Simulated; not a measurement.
# Pb4As2O6Cl4, PBE: a self-consistent calculation at fixed positions

Program: an electronic-structure code (development build), plane waves with its own PAW datasets. The cell is strained, with displaced atoms. It was generated, and needn't be a real material.

## Input

Lengths are in Å, energies in eV and positions fractional. Keys for the starting density, mixing and convergence are left out.

```yaml
crystal:
  lattice:
    - [6.40502, 0.082239, 0.075628]
    - [0.070885, 5.691348, -0.023589]
    - [-0.002188, -0.041109, 9.379176]
  atoms:
    - { symbol: Pb, position: [0.278533, 0.267391, 0.444053] }
    - { symbol: Pb, position: [0.727068, 0.757024, 0.555086] }
    - { symbol: Pb, position: [0.50015, 0.22281, 0.847754] }
    - { symbol: Pb, position: [0.480183, 0.780035, 0.163378] }
    - { symbol: As, position: [0.79287, 0.254445, 0.314114] }
    - { symbol: As, position: [0.220357, 0.762098, 0.714639] }
    - { symbol: O, position: [0.712057, 0.256527, 0.114555] }
    - { symbol: O, position: [0.270627, 0.768163, 0.890354] }
    - { symbol: O, position: [0.579654, 0.007544, 0.354976] }
    - { symbol: O, position: [0.39189, 0.496593, 0.654863] }
    - { symbol: O, position: [0.370316, 0.993751, 0.649493] }
    - { symbol: O, position: [0.615909, 0.511259, 0.35694] }
    - { symbol: Cl, position: [0.238787, 0.284451, 0.116964] }
    - { symbol: Cl, position: [0.794005, 0.728622, 0.903354] }
    - { symbol: Cl, position: [0.899168, 0.279017, 0.660405] }
    - { symbol: Cl, position: [0.108805, 0.746871, 0.362748] }
kpoints:
  mp_grid: { grid: [3, 3, 2], shift: [0.0, 0.5, 0.5] }
magnetization:
  spin_polarized: false
scf:
  occupations: { method: fermi_dirac }
  lower_state_search: "off"
hamiltonian:
  pseudopotentials: { kind: paw }
  xc: pbe
basis:
  ecutwfc: 420
```

## Result

- Free energy: -65061.0789 eV per cell, -4066.3174 eV per atom (its zero depends on the PAW datasets)
- Energy extrapolated to zero smearing: -65060.9254 eV per cell
- Valence electrons: 150
- k-points at the start of the run: 9
- Spin: not polarised

Electrons near each atom are the smooth valence density's integral over a sphere (radii in Å: Pb 1.40, As 1.40, O 0.95, Cl 1.28). The spheres may overlap, only waves up to 11 Å⁻¹ are summed, and the values aren't ionic charges.

| Atom | Electrons |
|---|---|
| Pb 1 | 11.78 |
| Pb 2 | 11.76 |
| Pb 3 | 11.71 |
| Pb 4 | 11.74 |
| As 5 | 14.25 |
| As 6 | 15.24 |
| O 7 | 5.43 |
| O 8 | 5.65 |
| O 9 | 5.59 |
| O 10 | 5.58 |
| O 11 | 5.69 |
| O 12 | 5.62 |
| Cl 13 | 6.12 |
| Cl 14 | 6.09 |
| Cl 15 | 6.16 |
| Cl 16 | 6.18 |

Long-wave Fourier components of the smooth valence density, as its integral over the cell times exp(-iG·r), in electrons:

| h k l | d, Å | Re | Im |
|---|---|---|---|
| 0 0 1 | 9.378 | -21.2 | 0.36 |
| 1 0 0 | 6.404 | -28.9 | -3.36 |
| 0 1 0 | 5.690 | 1.08 | 0.37 |
| 1 0 1 | 5.317 | 15.0 | -0.04 |
| 1 0 -1 | 5.260 | -25.9 | -3.42 |
| 0 1 -1 | 4.884 | 20.3 | -0.29 |
| 0 1 1 | 4.846 | -16.4 | 2.78 |
| 0 0 2 | 4.689 | -16.8 | 4.63 |
| 1 1 0 | 4.308 | 6.85 | -1.47 |
| 1 -1 0 | 4.201 | -16.0 | -3.05 |
| 1 1 1 | 3.916 | -4.20 | 2.90 |
| 1 1 -1 | 3.913 | 17.5 | 0.47 |
| 1 -1 1 | 3.854 | 4.99 | -1.96 |
| 1 -1 -1 | 3.814 | -24.0 | -2.33 |

This state isn't known to be the ground state.
